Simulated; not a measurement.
# Cd4W4O15, r2SCAN: a self-consistent calculation at fixed positions

Program: an electronic-structure code (development build), plane waves with its own PAW datasets. The cell is a crystal's, with a point defect. It was generated, and needn't be a real material.

## Input

Lengths are in Å, energies in eV and positions fractional. Keys for the starting density, mixing and convergence are left out.

```yaml
crystal:
  lattice:
    - [-2.628203, 7.884951, 5.690367]
    - [5.256587, 4.6e-05, 2.1e-05]
    - [2.628294, 2.62826, -5.690246]
  atoms:
    - { symbol: Cd, position: [0.173681, 0.135706, 0.9279] }
    - { symbol: Cd, position: [0.686325, 0.139075, 0.442173] }
    - { symbol: Cd, position: [0.317952, 0.892505, 0.56176] }
    - { symbol: Cd, position: [0.811111, 0.866902, 0.077686] }
    - { symbol: W, position: [0.440379, 0.633692, 0.187166], spin: -1.0 }
    - { symbol: W, position: [0.926465, 0.60523, 0.691745], spin: 1.0 }
    - { symbol: W, position: [0.062745, 0.366625, 0.315714], spin: -1.0 }
    - { symbol: W, position: [0.564682, 0.37069, 0.811722], spin: -1.0 }
    - { symbol: O, position: [0.473806, 0.249502, 0.383579] }
    - { symbol: O, position: [0.966325, 0.240188, 0.893029] }
    - { symbol: O, position: [0.374133, 0.13093, 0.808781] }
    - { symbol: O, position: [0.881546, 0.146611, 0.304915] }
    - { symbol: O, position: [0.324939, 0.813491, 0.248232] }
    - { symbol: O, position: [0.822651, 0.81564, 0.737538] }
    - { symbol: O, position: [0.157067, 0.435179, 0.586886] }
    - { symbol: O, position: [0.661563, 0.464461, 0.066904] }
    - { symbol: O, position: [0.528818, 0.717915, 0.607604] }
    - { symbol: O, position: [0.12261, 0.86527, 0.694593] }
    - { symbol: O, position: [0.6194, 0.846912, 0.206964] }
    - { symbol: O, position: [0.188938, 0.182388, 0.261888] }
    - { symbol: O, position: [0.686959, 0.197628, 0.762613] }
    - { symbol: O, position: [0.341692, 0.563004, 0.908544] }
    - { symbol: O, position: [0.846799, 0.55471, 0.426932] }
kpoints:
  mp_grid: { grid: [2, 4, 3], shift: [0.0, 0.5, 0.5] }
magnetization:
  spin_polarized: true
scf:
  occupations: { method: fermi_dirac }
hamiltonian:
  pseudopotentials: { kind: paw }
  xc: r2scan
basis:
  ecutwfc: 500
```

## Result

- Free energy: -83188.1501 eV per cell, -3616.8761 eV per atom (its zero depends on the PAW datasets)
- Energy extrapolated to zero smearing: -83188.1338 eV per cell
- Valence electrons: 226
- k-points at the start of the run: 12
- Spin: collinear

Electrons near each atom are the smooth valence density's integral over a sphere (radii in Å: Cd 1.40, W 1.40, O 0.95). The spheres may overlap, only waves up to 11 Å⁻¹ are summed, and the values aren't ionic charges. The spin moments are the program's own, from other spheres that don't overlap.

| Atom | Electrons | Spin moment, μB |
|---|---|---|
| Cd 1 | 18.58 | 0.00 |
| Cd 2 | 18.56 | 0.00 |
| Cd 3 | 18.61 | 0.00 |
| Cd 4 | 18.57 | 0.00 |
| W 5 | 12.69 | 0.00 |
| W 6 | 12.77 | 0.00 |
| W 7 | 12.48 | 0.00 |
| W 8 | 12.83 | 0.00 |
| O 9 | 5.65 | 0.00 |
| O 10 | 5.67 | -0.01 |
| O 11 | 5.61 | 0.00 |
| O 12 | 5.68 | -0.01 |
| O 13 | 5.66 | 0.00 |
| O 14 | 5.69 | 0.00 |
| O 15 | 5.64 | -0.02 |
| O 16 | 5.67 | 0.00 |
| O 17 | 5.68 | 0.00 |
| O 18 | 5.56 | 0.00 |
| O 19 | 5.71 | 0.00 |
| O 20 | 5.64 | 0.04 |
| O 21 | 5.71 | 0.00 |
| O 22 | 5.61 | 0.00 |
| O 23 | 5.72 | 0.00 |

Long-wave Fourier components of the smooth valence density, as its integral over the cell times exp(-iG·r), in electrons:

| h k l | d, Å | Re | Im |
|---|---|---|---|
| 1 0 0 | 9.544 | -5.28 | 3.03 |
| 0 0 1 | 6.152 | -6.18 | 4.34 |
| 1 0 -1 | 5.690 | -4.41 | -3.21 |
| 2 0 0 | 4.772 | -23.0 | 2.17 |
| 0 1 0 | 4.772 | 17.9 | -8.55 |
| 1 -1 -1 | 4.772 | 18.4 | 8.39 |
| 1 0 1 | 4.772 | 18.1 | 5.37 |
| 0 1 1 | 4.604 | -0.68 | -2.84 |
| 1 -1 0 | 4.604 | 2.99 | 4.34 |
| 2 0 -1 | 4.178 | -4.65 | -2.60 |
| 1 1 0 | 3.997 | -1.87 | -12.0 |
| 2 -1 -1 | 3.997 | -0.63 | 3.77 |
| 1 1 1 | 3.717 | -0.70 | -1.01 |
| 2 -1 0 | 3.717 | 7.76 | 5.42 |

This state isn't known to be the ground state.
